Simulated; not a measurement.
# BrH3Ba2GaSb, r2SCAN: a self-consistent calculation at fixed positions

Program: an electronic-structure code (development build), plane waves with its own PAW datasets. The cell is a stack of two films. It was generated, and needn't be a real material.

## Input

Lengths are in Å, energies in eV and positions fractional. Keys for the starting density, mixing and convergence are left out.

```yaml
crystal:
  lattice:
    - [4.279892, 0.025638, -0.065979]
    - [2.162149, 3.927431, 0.03265]
    - [-0.172341, 0.197978, 11.182505]
  atoms:
    - { symbol: Br, position: [0.039852, 0.873512, 0.567482] }
    - { symbol: H, position: [0.402902, 0.160432, 0.319555] }
    - { symbol: H, position: [0.764177, 0.549095, 0.147974] }
    - { symbol: H, position: [0.117645, 0.868345, 0.224879] }
    - { symbol: Ba, position: [0.441792, 0.179758, 0.100297] }
    - { symbol: Ba, position: [0.744464, 0.523081, 0.361463] }
    - { symbol: Ga, position: [0.194064, 0.846885, 0.791985] }
    - { symbol: Sb, position: [0.441312, 0.27392, 0.87186] }
kpoints:
  mp_grid: { grid: [5, 5, 2], shift: [0.5, 0.5, 0.0] }
magnetization:
  spin_polarized: false
scf:
  occupations: { method: fermi_dirac }
  lower_state_search: "off"
hamiltonian:
  pseudopotentials: { kind: paw }
  xc: r2scan
basis:
  ecutwfc: 500
```

## Result

- Free energy: -25061.8035 eV per cell, -3132.7254 eV per atom (its zero depends on the PAW datasets)
- Energy extrapolated to zero smearing: -25061.8015 eV per cell
- Valence electrons: 58
- k-points at the start of the run: 26
- Spin: not polarised

Electrons near each atom are the smooth valence density's integral over a sphere (radii in Å: Br 1.40, H 0.66, Ba 1.40, Ga 1.40, Sb 1.40). The spheres may overlap, only waves up to 11 Å⁻¹ are summed, and the values aren't ionic charges.

| Atom | Electrons |
|---|---|
| Br 1 | 6.13 |
| H 2 | 0.67 |
| H 3 | 0.67 |
| H 4 | 0.61 |
| Ba 5 | 7.54 |
| Ba 6 | 7.37 |
| Ga 7 | 11.96 |
| Sb 8 | 13.42 |

Long-wave Fourier components of the smooth valence density, as its integral over the cell times exp(-iG·r), in electrons:

| h k l | d, Å | Re | Im |
|---|---|---|---|
| 0 0 1 | 11.174 | 8.99 | 10.1 |
| 0 0 2 | 5.587 | -7.72 | 13.9 |
| 0 1 0 | 3.913 | 4.54 | -3.13 |
| 1 1 0 | 3.774 | 6.47 | 8.02 |
| 1 0 0 | 3.734 | -7.20 | -11.3 |
| 0 1 1 | 3.733 | -1.60 | -3.43 |
| 0 0 3 | 3.724 | -13.9 | -2.34 |
| 0 1 -1 | 3.653 | 5.24 | -18.2 |
| 1 0 -1 | 3.589 | -26.0 | -8.19 |
| 1 1 -1 | 3.587 | 3.41 | -2.15 |
| 1 1 1 | 3.564 | -11.4 | 20.6 |
| 1 0 1 | 3.496 | 2.26 | -7.01 |
| 0 1 2 | 3.259 | 1.85 | -11.1 |
| 1 0 -2 | 3.169 | -4.89 | 13.6 |

This state isn't known to be the ground state.
